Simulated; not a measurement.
# RhCe2In8, PBE: a self-consistent calculation at fixed positions

Program: an electronic-structure code (development build), plane waves with its own PAW datasets. The cell is strained, with displaced atoms. It was generated, and needn't be a real material.

## Input

Lengths are in Å, energies in eV and positions fractional. Keys for the starting density, mixing and convergence are left out.

```yaml
crystal:
  lattice:
    - [4.531189, -0.041242, -0.104431]
    - [-0.041242, 4.759281, 0.004691]
    - [-0.274044, 0.01231, 12.804279]
  atoms:
    - { symbol: Rh, position: [0.990277, 0.018536, 0.009624] }
    - { symbol: Ce, position: [0.996886, 0.942164, 0.320191] }
    - { symbol: Ce, position: [0.998664, 0.003471, 0.71393] }
    - { symbol: In, position: [0.441399, 0.012747, 0.487032] }
    - { symbol: In, position: [0.025041, 0.446244, 0.505043] }
    - { symbol: In, position: [0.460851, 0.044329, 0.115534] }
    - { symbol: In, position: [0.049457, 0.427533, 0.114613] }
    - { symbol: In, position: [0.401938, 0.991082, 0.895681] }
    - { symbol: In, position: [0.097833, 0.485229, 0.884149] }
    - { symbol: In, position: [0.492164, 0.492922, 0.314573] }
    - { symbol: In, position: [0.537565, 0.503245, 0.699278] }
kpoints:
  mp_grid: { grid: [4, 4, 2], shift: [0.5, 0.0, 0.5] }
magnetization:
  spin_polarized: false
scf:
  occupations: { method: fermi_dirac }
  lower_state_search: "off"
hamiltonian:
  pseudopotentials: { kind: paw }
  xc: pbe
basis:
  ecutwfc: 420
```

## Result

- Free energy: -64337.7920 eV per cell, -5848.8902 eV per atom (its zero depends on the PAW datasets)
- Energy extrapolated to zero smearing: -64337.5255 eV per cell
- Valence electrons: 145
- k-points at the start of the run: 16
- Spin: not polarised

Electrons near each atom are the smooth valence density's integral over a sphere (radii in Å: Rh 1.40, Ce 1.40, In 1.40). The spheres may overlap, only waves up to 11 Å⁻¹ are summed, and the values aren't ionic charges.

| Atom | Electrons |
|---|---|
| Rh 1 | 16.56 |
| Ce 2 | 9.38 |
| Ce 3 | 9.37 |
| In 4 | 11.51 |
| In 5 | 11.46 |
| In 6 | 11.66 |
| In 7 | 11.67 |
| In 8 | 11.77 |
| In 9 | 11.58 |
| In 10 | 11.49 |
| In 11 | 11.46 |

Long-wave Fourier components of the smooth valence density, as its integral over the cell times exp(-iG·r), in electrons:

| h k l | d, Å | Re | Im |
|---|---|---|---|
| 0 0 1 | 12.795 | 13.3 | -1.05 |
| 0 0 2 | 6.397 | 13.2 | 3.67 |
| 0 1 0 | 4.759 | 10.2 | -11.0 |
| 1 0 0 | 4.527 | 9.72 | -19.2 |
| 0 1 1 | 4.462 | 14.0 | -6.33 |
| 0 1 -1 | 4.458 | 18.8 | -1.84 |
| 1 0 -1 | 4.329 | 13.7 | -8.65 |
| 0 0 3 | 4.265 | 2.56 | -9.12 |
| 1 0 1 | 4.210 | 15.3 | -6.00 |
| 0 1 2 | 3.821 | 10.5 | -6.81 |
| 0 1 -2 | 3.816 | 26.0 | -7.52 |
| 1 0 -2 | 3.776 | 8.46 | -5.59 |
| 1 0 2 | 3.620 | 22.8 | -9.91 |
| 1 -1 0 | 3.309 | -2.99 | 1.55 |

This state isn't known to be the ground state.
